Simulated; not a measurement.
# B2Ba2Sn2C, PBE: a self-consistent calculation at fixed positions

Program: an electronic-structure code (development build), plane waves with its own PAW datasets. The cell is a crystal's, with a point defect. It was generated, and needn't be a real material.

## Input

Lengths are in Å, energies in eV and positions fractional. Keys for the starting density, mixing and convergence are left out.

```yaml
crystal:
  lattice:
    - [4.400361, -0.015368, -0.025801]
    - [-2.213489, 4.110672, 0.040635]
    - [-0.051586, 0.06403, 8.929642]
  atoms:
    - { symbol: B, position: [0.335552, 0.663217, 0.248755] }
    - { symbol: B, position: [0.663996, 0.33505, 0.750503] }
    - { symbol: Ba, position: [0.997537, 0.000822, 0.000718] }
    - { symbol: Ba, position: [0.998266, 0.99825, 0.501944] }
    - { symbol: Sn, position: [0.329016, 0.660558, 0.751409] }
    - { symbol: Sn, position: [0.663779, 0.332214, 0.252127] }
    - { symbol: C, position: [0.296294, 0.648022, 0.427274] }
kpoints:
  mp_grid: { grid: [5, 5, 2], shift: [0.5, 0.0, 0.0] }
magnetization:
  spin_polarized: false
scf:
  occupations: { method: fermi_dirac }
  lower_state_search: "off"
hamiltonian:
  pseudopotentials: { kind: paw }
  xc: pbe
total_charge: -1
basis:
  ecutwfc: 420
```

## Result

- Free energy: -24496.7530 eV per cell, -3499.5361 eV per atom (its zero depends on the PAW datasets)
- Energy extrapolated to zero smearing: -24496.6740 eV per cell
- Valence electrons: 59
- k-points at the start of the run: 26
- Spin: not polarised

Electrons near each atom are the smooth valence density's integral over a sphere (radii in Å: B 1.15, Ba 1.40, Sn 1.40, C 1.06). The spheres may overlap, only waves up to 11 Å⁻¹ are summed, and the values aren't ionic charges.

| Atom | Electrons |
|---|---|
| B 1 | 2.79 |
| B 2 | 2.31 |
| Ba 3 | 7.46 |
| Ba 4 | 7.55 |
| Sn 5 | 12.28 |
| Sn 6 | 12.30 |
| C 7 | 3.66 |

Long-wave Fourier components of the smooth valence density, as its integral over the cell times exp(-iG·r), in electrons:

| h k l | d, Å | Re | Im |
|---|---|---|---|
| 0 0 1 | 8.929 | -3.47 | -1.59 |
| 0 0 2 | 4.464 | -11.6 | 2.77 |
| 0 1 0 | 4.103 | -3.63 | 2.20 |
| 1 -1 0 | 3.888 | -3.23 | 2.46 |
| 1 0 0 | 3.867 | -2.57 | -2.88 |
| 0 1 1 | 3.748 | -10.8 | -1.50 |
| 0 1 -1 | 3.708 | 13.7 | -2.33 |
| 1 -1 -1 | 3.587 | 13.7 | -2.45 |
| 1 0 -1 | 3.553 | -11.3 | 1.50 |
| 1 0 1 | 3.544 | 12.6 | 2.94 |
| 1 -1 1 | 3.543 | -10.7 | -0.94 |
| 0 1 2 | 3.042 | 14.5 | -0.04 |
| 0 1 -2 | 3.000 | 17.0 | 2.73 |
| 0 0 3 | 2.976 | -0.62 | -2.18 |

This state isn't known to be the ground state.
